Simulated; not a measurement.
# Pt8Ho4, PBE: a self-consistent calculation at fixed positions

Program: an electronic-structure code (development build), plane waves with its own PAW datasets. The cell matches entry 1537883 of the Crystallography Open Database, at 1.034 times its volume per atom.

## Input

Lengths are in Å, energies in eV and positions fractional. Keys for the starting density, mixing and convergence are left out.

```yaml
crystal:
  lattice:
    - [0.0, 3.83601032, 3.83601032]
    - [3.83601032, 0.0, 3.83601032]
    - [7.67202065, 7.67202065, 0.0]
  atoms:
    - { symbol: Pt, position: [0.625, 0.625, 0.3125], spin: 0.0 }
    - { symbol: Pt, position: [0.625, 0.625, 0.8125], spin: 0.0 }
    - { symbol: Pt, position: [0.125, 0.625, 0.3125], spin: 0.0 }
    - { symbol: Pt, position: [0.125, 0.625, 0.8125], spin: 0.0 }
    - { symbol: Pt, position: [0.625, 0.625, 0.0625], spin: 0.0 }
    - { symbol: Pt, position: [0.625, 0.625, 0.5625], spin: 0.0 }
    - { symbol: Pt, position: [0.625, 0.125, 0.3125], spin: 0.0 }
    - { symbol: Pt, position: [0.625, 0.125, 0.8125], spin: 0.0 }
    - { symbol: Ho, position: [0.0, 0.0, 0.0], spin: 4.0 }
    - { symbol: Ho, position: [0.0, 0.0, 0.5], spin: -4.0 }
    - { symbol: Ho, position: [0.25, 0.25, 0.125], spin: 4.0 }
    - { symbol: Ho, position: [0.25, 0.25, 0.625], spin: -4.0 }
kpoints:
  mp_grid: { grid: [4, 4, 2], shift: [0.0, 0.0, 0.0] }
magnetization:
  spin_polarized: true
scf:
  occupations: { method: fermi_dirac }
hamiltonian:
  pseudopotentials: { kind: paw }
  xc: pbe
basis:
  ecutwfc: 420
```

## Result

- Free energy: -145474.5735 eV per cell, -12122.8811 eV per atom (its zero depends on the PAW datasets)
- Energy extrapolated to zero smearing: -145474.3290 eV per cell
- Valence electrons: 228
- k-points at the start of the run: 20 (the crystal's symmetry wasn't imposed)
- Spin: collinear

Electrons near each atom are the smooth valence density's integral over a sphere (radii in Å: Pt 1.40, Ho 1.40). The spheres may overlap, only waves up to 11 Å⁻¹ are summed, and the values aren't ionic charges. The spin moments are the program's own, from other spheres that don't overlap.

| Atom | Electrons | Spin moment, μB |
|---|---|---|
| Pt 1 | 17.11 | 0.00 |
| Pt 2 | 17.11 | 0.00 |
| Pt 3 | 17.11 | 0.00 |
| Pt 4 | 17.11 | 0.00 |
| Pt 5 | 17.11 | 0.00 |
| Pt 6 | 17.11 | 0.00 |
| Pt 7 | 17.11 | 0.00 |
| Pt 8 | 17.11 | 0.00 |
| Ho 9 | 18.91 | 3.57 |
| Ho 10 | 18.91 | -3.57 |
| Ho 11 | 18.91 | 3.57 |
| Ho 12 | 18.91 | -3.57 |

Long-wave Fourier components of the smooth valence density, as its integral over the cell times exp(-iG·r), in electrons:

| h k l | d, Å | Re | Im |
|---|---|---|---|
| 0 0 2 | 4.429 | -6.74 | 6.74 |
| 1 1 2 | 4.429 | -6.74 | -6.74 |
| 0 1 0 | 4.429 | -6.74 | 6.74 |
| 1 0 0 | 4.429 | -6.74 | 6.74 |
| 1 1 4 | 2.712 | 50.0 | 0.00 |
| 0 1 -2 | 2.712 | 50.0 | 0.00 |
| 1 0 -2 | 2.712 | 50.0 | 0.00 |
| 1 2 2 | 2.712 | 50.0 | 0.00 |
| 1 -1 0 | 2.712 | 50.0 | 0.00 |
| 2 1 2 | 2.712 | 50.0 | 0.00 |
| 0 1 4 | 2.313 | 44.6 | 44.6 |
| 1 0 4 | 2.313 | 44.6 | 44.6 |
| 1 2 4 | 2.313 | 44.6 | -44.6 |
| 2 1 4 | 2.313 | 44.6 | -44.6 |

This state isn't known to be the ground state. An open f shell has many self-consistent states, and a run often ends in a higher one.
